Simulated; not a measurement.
# Tl2Se4Hg2, r2SCAN: a self-consistent calculation at fixed positions

Program: an electronic-structure code (development build), plane waves with its own PAW datasets. The cell is a known structure type with other elements put in, then strained and with its atoms displaced. It was generated, and needn't be a real material.

## Input

Lengths are in Å, energies in eV and positions fractional. Keys for the starting density, mixing and convergence are left out.

```yaml
crystal:
  lattice:
    - [-0.132267, 5.984034, 0.096903]
    - [5.80611, -0.132267, -0.02755]
    - [2.864499, 2.828885, -5.947944]
  atoms:
    - { symbol: Tl, position: [0.500277, 0.481933, 0.003687] }
    - { symbol: Tl, position: [0.275769, 0.758669, 0.499616] }
    - { symbol: Se, position: [0.367487, 0.311548, 0.75421] }
    - { symbol: Se, position: [0.677524, 0.126008, 0.267678] }
    - { symbol: Se, position: [0.84495, 0.960854, 0.742684] }
    - { symbol: Se, position: [0.069437, 0.635637, 0.267555] }
    - { symbol: Hg, position: [0.996421, 0.953274, 0.027387] }
    - { symbol: Hg, position: [0.788973, 0.24488, 0.477809] }
kpoints:
  mp_grid: { grid: [4, 4, 3], shift: [0.5, 0.0, 0.0] }
magnetization:
  spin_polarized: false
scf:
  occupations: { method: fermi_dirac }
  lower_state_search: "off"
hamiltonian:
  pseudopotentials: { kind: paw }
  xc: r2scan
basis:
  ecutwfc: 500
```

## Result

- Free energy: -72481.1081 eV per cell, -9060.1385 eV per atom (its zero depends on the PAW datasets)
- Energy extrapolated to zero smearing: -72481.0374 eV per cell
- Valence electrons: 130
- k-points at the start of the run: 24
- Spin: not polarised

Electrons near each atom are the smooth valence density's integral over a sphere (radii in Å: Tl 1.40, Se 1.40, Hg 1.40). The spheres may overlap, only waves up to 11 Å⁻¹ are summed, and the values aren't ionic charges.

| Atom | Electrons |
|---|---|
| Tl 1 | 11.30 |
| Tl 2 | 11.33 |
| Se 3 | 15.16 |
| Se 4 | 15.54 |
| Se 5 | 15.59 |
| Se 6 | 15.68 |
| Hg 7 | 19.04 |
| Hg 8 | 19.43 |

Long-wave Fourier components of the smooth valence density, as its integral over the cell times exp(-iG·r), in electrons:

| h k l | d, Å | Re | Im |
|---|---|---|---|
| 0 0 1 | 5.980 | -3.50 | -5.46 |
| 1 0 0 | 5.417 | 14.0 | 14.5 |
| 1 0 1 | 5.279 | 10.3 | -18.4 |
| 0 1 1 | 5.237 | 12.3 | 14.5 |
| 0 1 0 | 5.203 | 15.8 | -11.8 |
| 1 -1 0 | 4.259 | -2.21 | 3.06 |
| 1 1 1 | 4.073 | 0.33 | 1.24 |
| 1 -1 -1 | 3.518 | 49.9 | -51.3 |
| 1 -1 1 | 3.423 | 39.1 | 31.8 |
| 1 1 0 | 3.392 | 41.2 | 44.7 |
| 1 0 -1 | 3.367 | -3.91 | 2.92 |
| 1 1 2 | 3.342 | 38.2 | -44.2 |
| 0 1 2 | 3.299 | 3.75 | 0.01 |
| 0 1 -1 | 3.273 | -3.60 | 3.90 |

This state isn't known to be the ground state.
